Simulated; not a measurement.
# Rb4Sn2As3Sb, PBE: a self-consistent calculation at fixed positions

Program: an electronic-structure code (development build), plane waves with its own PAW datasets. The cell is a crystal's, with a point defect. It was generated, and needn't be a real material.

## Input

Lengths are in Å, energies in eV and positions fractional. Keys for the starting density, mixing and convergence are left out.

```yaml
crystal:
  lattice:
    - [0.114947, -0.117933, 7.027517]
    - [7.3287, -3.628408, 3.692766]
    - [7.408539, 3.993573, -3.461382]
  atoms:
    - { symbol: Rb, position: [0.33255, 0.021077, 0.691861] }
    - { symbol: Rb, position: [0.6583, 0.987946, 0.304479] }
    - { symbol: Rb, position: [0.163742, 0.693645, 0.015431] }
    - { symbol: Rb, position: [0.835848, 0.306498, 0.987477] }
    - { symbol: Sn, position: [0.249871, 0.504453, 0.497147] }
    - { symbol: Sn, position: [0.763321, 0.495646, 0.508964] }
    - { symbol: As, position: [0.314476, 0.785084, 0.425157] }
    - { symbol: As, position: [0.678296, 0.215484, 0.577063] }
    - { symbol: Sb, position: [0.185742, 0.415289, 0.792827] }
    - { symbol: As, position: [0.812517, 0.580059, 0.217175] }
kpoints:
  mp_grid: { grid: [4, 3, 3], shift: [0.0, 0.0, 0.0] }
magnetization:
  spin_polarized: false
scf:
  occupations: { method: gaussian, width: 0.1849 }
  lower_state_search: "off"
hamiltonian:
  pseudopotentials: { kind: paw }
  xc: pbe
basis:
  ecutwfc: 420
```

## Result

- Free energy: -46174.4003 eV per cell, -4617.4400 eV per atom (its zero depends on the PAW datasets)
- Energy extrapolated to zero smearing: -46174.4002 eV per cell
- Valence electrons: 124
- k-points at the start of the run: 19
- Spin: not polarised

Electrons near each atom are the smooth valence density's integral over a sphere (radii in Å: Rb 1.40, Sn 1.40, As 1.40, Sb 1.40). The spheres may overlap, only waves up to 11 Å⁻¹ are summed, and the values aren't ionic charges.

| Atom | Electrons |
|---|---|
| Rb 1 | 7.46 |
| Rb 2 | 7.46 |
| Rb 3 | 7.45 |
| Rb 4 | 7.45 |
| Sn 5 | 12.29 |
| Sn 6 | 12.29 |
| As 7 | 14.00 |
| As 8 | 14.00 |
| Sb 9 | 13.23 |
| As 10 | 13.95 |

Long-wave Fourier components of the smooth valence density, as its integral over the cell times exp(-iG·r), in electrons:

| h k l | d, Å | Re | Im |
|---|---|---|---|
| 0 1 1 | 7.358 | 32.2 | -0.19 |
| 0 0 1 | 6.821 | -33.2 | -0.19 |
| 0 1 0 | 6.543 | -32.4 | -0.52 |
| 1 1 0 | 6.421 | 0.46 | -0.24 |
| 1 0 -1 | 6.257 | -0.70 | 0.07 |
| 1 1 -1 | 5.215 | -1.23 | -0.22 |
| 1 0 0 | 5.037 | -0.08 | 0.22 |
| 1 0 -2 | 4.277 | -23.9 | -2.48 |
| 1 1 1 | 4.275 | -22.2 | 0.42 |
| 1 2 0 | 4.233 | 22.5 | 1.52 |
| 0 1 2 | 4.205 | -24.6 | -0.05 |
| 1 2 1 | 4.086 | -1.05 | -0.98 |
| 1 -1 -1 | 4.047 | 23.2 | 0.50 |
| 0 2 1 | 4.011 | -22.9 | -0.29 |

This state isn't known to be the ground state.
